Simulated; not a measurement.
# Am2Sb2, r2SCAN +U: a self-consistent calculation at fixed positions

Program: an electronic-structure code (development build), plane waves with its own PAW datasets. The cell is a known structure type with other elements put in, at an estimated volume. It was generated, and needn't be a real material.

## Input

Lengths are in Å, energies in eV and positions fractional. Keys for the starting density, mixing and convergence are left out.

```yaml
crystal:
  lattice:
    - [3.22366462, 3.22366462, 0.0]
    - [-3.22366462, 3.22366462, 0.0]
    - [0.0, 0.0, 6.44732923]
  atoms:
    - { symbol: Am, position: [0.0, 0.0, 0.0], spin: 6.0 }
    - { symbol: Am, position: [0.5, 0.5, 0.5], spin: -6.0 }
    - { symbol: Sb, position: [0.0, 0.0, 0.5] }
    - { symbol: Sb, position: [0.5, 0.5, 0.0] }
kpoints:
  mp_grid: { grid: [4, 4, 3], shift: [0.5, 0.5, 0.5] }
magnetization:
  spin_polarized: true
scf:
  occupations: { method: fermi_dirac, width: 0.0485 }
hamiltonian:
  pseudopotentials: { kind: paw }
  xc: r2scan
  hubbard:
    projectors: all-electron-ortho-atomic
    sites: [{ species: Am, l: f, u_eff: 3.73 }]
basis:
  ecutwfc: 500
```

## Result

- Free energy: -44242.7920 eV per cell, -11060.6980 eV per atom (its zero depends on the PAW datasets)
- Energy extrapolated to zero smearing: -44242.7811 eV per cell
- Valence electrons: 64
- k-points at the start of the run: 24 (the crystal's symmetry wasn't imposed)
- Spin: collinear
- Total spin moment of the cell: about 0.0 μB

Electrons near each atom are the smooth valence density's integral over a sphere (radii in Å: Am 1.40, Sb 1.40). The spheres may overlap, only waves up to 11 Å⁻¹ are summed, and the values aren't ionic charges. The spin moments are the program's own, from other spheres that don't overlap.

| Atom | Electrons | Spin moment, μB |
|---|---|---|
| Am 1 | 14.18 | 6.09 |
| Am 2 | 14.18 | -6.09 |
| Sb 3 | 13.28 | 0.05 |
| Sb 4 | 13.28 | -0.05 |

Long-wave Fourier components of the smooth valence density, as the integral over the cell of the density times exp(-iG·r), in electrons:

| h k l | d, Å | Re | Im |
|---|---|---|---|
| 0 1 1 | 3.722 | -0.05 | 0.00 |
| 0 1 -1 | 3.722 | -0.05 | 0.00 |
| 1 0 1 | 3.722 | -0.05 | 0.00 |
| 1 0 -1 | 3.722 | -0.05 | 0.00 |
| 1 1 0 | 3.224 | 37.3 | 0.00 |
| 1 -1 0 | 3.224 | 37.3 | 0.00 |
| 0 0 2 | 3.224 | 37.4 | 0.00 |
| 0 2 0 | 2.280 | 25.4 | 0.00 |
| 2 0 0 | 2.280 | 25.4 | 0.00 |
| 1 1 2 | 2.280 | 25.4 | 0.00 |
| 1 1 -2 | 2.280 | 25.4 | 0.00 |
| 1 -1 2 | 2.280 | 25.4 | 0.00 |
| 1 -1 -2 | 2.280 | 25.4 | 0.00 |
| 0 2 1 | 2.149 | 0.04 | 0.00 |

This state isn't known to be the ground state. An open f shell has many self-consistent states, and a run often ends in a higher one.
